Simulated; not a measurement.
# F6Cs2Cu, a composed functional: a self-consistent calculation at fixed positions

Program: an electronic-structure code (development build), plane waves with its own PAW datasets. The cell is strained, with displaced atoms. It was generated, and needn't be a real material.

## Input

Lengths are in Å, energies in eV and positions fractional. Keys for the starting density, mixing and convergence are left out.

```yaml
crystal:
  lattice:
    - [-3.270143, 2.966617, 4.469273]
    - [3.301346, -2.85976, 4.415741]
    - [3.305124, 2.894741, -4.393663]
  atoms:
    - { symbol: F, position: [0.179038, 0.178046, 0.986498] }
    - { symbol: F, position: [0.80563, 0.845066, 0.991222] }
    - { symbol: F, position: [0.178671, 0.178163, 0.349367] }
    - { symbol: F, position: [0.166487, 0.753444, 0.948695] }
    - { symbol: F, position: [0.802478, 0.826019, 0.612206] }
    - { symbol: F, position: [0.795531, 0.215197, 0.988779] }
    - { symbol: Cs, position: [0.719918, 0.225279, 0.467957] }
    - { symbol: Cs, position: [0.24357, 0.752187, 0.51633] }
    - { symbol: Cu, position: [0.014924, 0.002204, 0.013529] }
kpoints:
  mp_grid: { grid: [4, 4, 4], shift: [0.0, 0.0, 0.5] }
magnetization:
  spin_polarized: false
scf:
  occupations: { method: fermi_dirac, width: 0.0492 }
  lower_state_search: "off"
hamiltonian:
  pseudopotentials: { kind: paw }
  xc: { exchange: { rpbe: 0.7, pbe: 0.3 }, correlation: lyp }
basis:
  ecutwfc: 420
```

## Result

- Free energy: -22836.9280 eV per cell, -2537.4364 eV per atom (its zero depends on the PAW datasets)
- Energy extrapolated to zero smearing: -22836.8961 eV per cell
- Valence electrons: 79
- k-points at the start of the run: 32
- Spin: not polarised

Electrons near each atom are the smooth valence density's integral over a sphere (radii in Å: F 0.96, Cs 1.40, Cu 1.40). The spheres may overlap, only waves up to 11 Å⁻¹ are summed, and the values aren't ionic charges.

| Atom | Electrons |
|---|---|
| F 1 | 6.82 |
| F 2 | 6.91 |
| F 3 | 7.00 |
| F 4 | 6.70 |
| F 5 | 6.72 |
| F 6 | 6.68 |
| Cs 7 | 6.70 |
| Cs 8 | 6.70 |
| Cu 9 | 23.84 |

Long-wave Fourier components of the smooth valence density, as its integral over the cell times exp(-iG·r), in electrons:

| h k l | d, Å | Re | Im |
|---|---|---|---|
| 0 1 0 | 5.318 | 31.8 | -0.54 |
| 1 0 -1 | 5.284 | 29.9 | -1.01 |
| 1 0 0 | 4.948 | 30.6 | -0.45 |
| 0 1 -1 | 4.836 | 31.0 | -0.71 |
| 1 1 -1 | 4.441 | 23.2 | -1.72 |
| 0 0 1 | 4.408 | 22.3 | 0.43 |
| 1 -1 0 | 4.360 | 19.6 | 0.44 |
| 1 -1 -1 | 3.303 | 15.5 | 2.80 |
| 1 1 0 | 3.166 | 17.3 | 1.84 |
| 2 0 -1 | 3.133 | 15.3 | -0.90 |
| 1 1 -2 | 3.093 | 17.1 | 2.13 |
| 0 2 -1 | 3.090 | 15.6 | 0.98 |
| 1 -1 1 | 2.930 | 13.8 | -3.13 |
| 0 1 1 | 2.764 | 7.69 | -2.60 |

This state isn't known to be the ground state.
